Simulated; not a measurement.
# CdNi3F, a composed functional: a self-consistent calculation at fixed positions

Program: an electronic-structure code (development build), plane waves with its own PAW datasets. The cell is a known structure type with other elements put in, then strained and with its atoms displaced. It was generated, and needn't be a real material.

## Input

Lengths are in Å, energies in eV and positions fractional. Keys for the starting density, mixing and convergence are left out.

```yaml
crystal:
  lattice:
    - [3.882046, -0.055687, -0.007653]
    - [-0.055687, 3.857894, 0.032494]
    - [-0.007653, 0.032494, 3.902825]
  atoms:
    - { symbol: Cd, position: [0.992772, 0.008378, 0.993622] }
    - { symbol: Ni, position: [0.988492, 0.49071, 0.501201], spin: 2.0 }
    - { symbol: Ni, position: [0.503448, 0.015079, 0.499905], spin: 2.0 }
    - { symbol: Ni, position: [0.485744, 0.500597, 0.001734], spin: -2.0 }
    - { symbol: F, position: [0.494638, 0.517303, 0.521823] }
kpoints:
  mp_grid: { grid: [5, 5, 5], shift: [0, 0, 0] }
magnetization:
  spin_polarized: true
scf:
  occupations: { method: gaussian, width: 0.1244 }
hamiltonian:
  pseudopotentials: { kind: paw }
  xc:
    exchange: pbe
    correlation: pbe
    exx: { coeff: 0.114, omega: 0.187 }
basis:
  ecutwfc: 420
```

## Result

- Free energy: -26576.8082 eV per cell, -5315.3616 eV per atom (its zero depends on the PAW datasets)
- Energy extrapolated to zero smearing: -26576.7995 eV per cell
- Valence electrons: 81
- k-points at the start of the run: 63
- Spin: collinear
- Total spin moment of the cell: about 0.7 μB

Electrons near each atom are the smooth valence density's integral over a sphere (radii in Å: Cd 1.40, Ni 1.38, F 0.96). The spheres may overlap, only waves up to 11 Å⁻¹ are summed, and the values aren't ionic charges. The spin moments are the program's own, from other spheres that don't overlap.

| Atom | Electrons | Spin moment, μB |
|---|---|---|
| Cd 1 | 19.01 | -0.01 |
| Ni 2 | 17.87 | 0.79 |
| Ni 3 | 17.91 | 0.78 |
| Ni 4 | 17.88 | -0.86 |
| F 5 | 6.92 | 0.05 |

Long-wave Fourier components of the smooth valence density, as its integral over the cell times exp(-iG·r), in electrons:

| h k l | d, Å | Re | Im |
|---|---|---|---|
| 0 0 1 | 3.902 | -5.23 | 1.36 |
| 1 0 0 | 3.881 | -5.25 | 0.58 |
| 0 1 0 | 3.856 | -5.29 | -2.45 |
| 1 -1 0 | 2.776 | 4.43 | 2.05 |
| 0 1 1 | 2.766 | 4.44 | 0.69 |
| 1 0 -1 | 2.757 | 4.56 | -1.73 |
| 1 0 1 | 2.747 | 4.51 | -1.60 |
| 0 1 -1 | 2.720 | 4.43 | 0.99 |
| 1 1 0 | 2.697 | 4.55 | 0.45 |
| 1 -1 -1 | 2.277 | 41.1 | 1.66 |
| 1 -1 1 | 2.247 | 40.4 | 3.29 |
| 1 1 1 | 2.228 | 40.2 | 2.23 |
| 1 1 -1 | 2.209 | 39.8 | 0.58 |
| 0 0 2 | 1.951 | 43.6 | -0.70 |

This state isn't known to be the ground state.
